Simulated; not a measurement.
# PtCs2Cl6, PBE: a self-consistent calculation at fixed positions

Program: an electronic-structure code (development build), plane waves with its own PAW datasets. The cell is strained, with displaced atoms. It was generated, and needn't be a real material.

## Input

Lengths are in Å, energies in eV and positions fractional. Keys for the starting density, mixing and convergence are left out.

```yaml
crystal:
  lattice:
    - [0.082106, 5.022568, 5.030043]
    - [5.174646, 0.00935, 5.102799]
    - [5.109438, 5.030117, 0.074558]
  atoms:
    - { symbol: Pt, position: [0.990067, 0.009194, 0.001963] }
    - { symbol: Cs, position: [0.245122, 0.245393, 0.256464] }
    - { symbol: Cs, position: [0.748114, 0.751041, 0.744108] }
    - { symbol: Cl, position: [0.775099, 0.223271, 0.227738] }
    - { symbol: Cl, position: [0.219192, 0.772281, 0.228133] }
    - { symbol: Cl, position: [0.225412, 0.770026, 0.772558] }
    - { symbol: Cl, position: [0.764633, 0.242402, 0.768467] }
    - { symbol: Cl, position: [0.230415, 0.229302, 0.768329] }
    - { symbol: Cl, position: [0.777832, 0.769928, 0.230168] }
kpoints:
  mp_grid: { grid: [3, 3, 3], shift: [0.5, 0.5, 0.5] }
magnetization:
  spin_polarized: false
scf:
  occupations: { method: fermi_dirac }
  lower_state_search: "off"
hamiltonian:
  pseudopotentials: { kind: paw }
  xc: pbe
basis:
  ecutwfc: 420
```

## Result

- Free energy: -30352.6551 eV per cell, -3372.5172 eV per atom (its zero depends on the PAW datasets)
- Energy extrapolated to zero smearing: -30352.6551 eV per cell
- Valence electrons: 78
- k-points at the start of the run: 14
- Spin: not polarised

Electrons near each atom are the smooth valence density's integral over a sphere (radii in Å: Pt 1.40, Cs 1.40, Cl 1.28). The spheres may overlap, only waves up to 11 Å⁻¹ are summed, and the values aren't ionic charges.

| Atom | Electrons |
|---|---|
| Pt 1 | 17.30 |
| Cs 2 | 6.70 |
| Cs 3 | 6.70 |
| Cl 4 | 6.30 |
| Cl 5 | 6.27 |
| Cl 6 | 6.22 |
| Cl 7 | 6.26 |
| Cl 8 | 6.25 |
| Cl 9 | 6.28 |

Long-wave Fourier components of the smooth valence density, as the integral over the cell of the density times exp(-iG·r), in electrons:

| h k l | d, Å | Re | Im |
|---|---|---|---|
| 1 1 1 | 5.894 | 21.0 | -0.07 |
| 0 1 0 | 5.880 | 20.0 | -0.88 |
| 0 0 1 | 5.781 | 19.4 | -0.13 |
| 1 0 0 | 5.769 | 20.6 | 0.96 |
| 0 1 1 | 5.099 | 14.3 | -1.68 |
| 1 1 0 | 5.028 | 14.3 | 0.20 |
| 1 0 1 | 5.022 | 14.2 | -0.40 |
| 1 2 1 | 3.633 | 12.4 | -0.93 |
| 1 1 2 | 3.584 | 12.3 | -0.50 |
| 1 -1 0 | 3.572 | 12.2 | 0.69 |
| 2 1 1 | 3.553 | 12.3 | 1.06 |
| 0 1 -1 | 3.552 | 11.9 | 0.23 |
| 1 0 -1 | 3.529 | 12.1 | 1.70 |
| 1 2 2 | 3.095 | 10.5 | -1.02 |

This state isn't known to be the ground state.
